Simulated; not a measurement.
# Cl2O2I2, PBE: a self-consistent calculation at fixed positions

Program: an electronic-structure code (development build), plane waves with its own PAW datasets. The cell is a known structure type with other elements put in, at an estimated volume. It was generated, and needn't be a real material.

## Input

Lengths are in Å, energies in eV and positions fractional. Keys for the starting density, mixing and convergence are left out.

```yaml
crystal:
  lattice:
    - [4.27337, 0.0, 0.0]
    - [0.0, 4.27337, 0.0]
    - [0.0, 0.0, 7.243362]
  atoms:
    - { symbol: Cl, position: [0.0, 0.5, 0.635] }
    - { symbol: Cl, position: [0.5, 0.0, 0.365] }
    - { symbol: O, position: [0.0, 0.0, 0.0] }
    - { symbol: O, position: [0.5, 0.5, 0.0] }
    - { symbol: I, position: [0.0, 0.5, 0.18] }
    - { symbol: I, position: [0.5, 0.0, 0.82] }
kpoints:
  mp_grid: { grid: [4, 4, 3], shift: [0.0, 0.0, 0.5] }
magnetization:
  spin_polarized: false
scf:
  occupations: { method: fermi_dirac }
  lower_state_search: "off"
hamiltonian:
  pseudopotentials: { kind: paw }
  xc: pbe
basis:
  ecutwfc: 420
```

## Result

- Free energy: -18311.8314 eV per cell, -3051.9719 eV per atom (its zero depends on the PAW datasets)
- Energy extrapolated to zero smearing: -18311.7365 eV per cell
- Valence electrons: 60
- k-points at the start of the run: 12
- Spin: not polarised

Electrons near each atom are the smooth valence density's integral over a sphere (radii in Å: Cl 1.28, O 0.95, I 1.40). The spheres may overlap, only waves up to 11 Å⁻¹ are summed, and the values aren't ionic charges.

| Atom | Electrons |
|---|---|
| Cl 1 | 6.05 |
| Cl 2 | 6.05 |
| O 3 | 5.34 |
| O 4 | 5.34 |
| I 5 | 14.63 |
| I 6 | 14.63 |

Long-wave Fourier components of the smooth valence density, as its integral over the cell times exp(-iG·r), in electrons:

| h k l | d, Å | Re | Im |
|---|---|---|---|
| 0 0 1 | 7.243 | 16.0 | 0.00 |
| 0 1 1 | 3.681 | 0.00 | 14.2 |
| 0 1 -1 | 3.681 | 0.00 | -14.2 |
| 1 0 1 | 3.681 | 0.00 | -14.2 |
| 1 0 -1 | 3.681 | 0.00 | 14.2 |
| 0 0 2 | 3.622 | -5.92 | 0.00 |
| 1 1 0 | 3.022 | -18.3 | 0.00 |
| 1 -1 0 | 3.022 | -18.3 | 0.00 |
| 1 1 1 | 2.789 | 4.40 | 0.00 |
| 1 1 -1 | 2.789 | 4.40 | 0.00 |
| 1 -1 1 | 2.789 | 4.40 | 0.00 |
| 1 -1 -1 | 2.789 | 4.40 | 0.00 |
| 0 1 2 | 2.763 | 0.00 | 20.3 |
| 0 1 -2 | 2.763 | 0.00 | -20.3 |

This state isn't known to be the ground state.
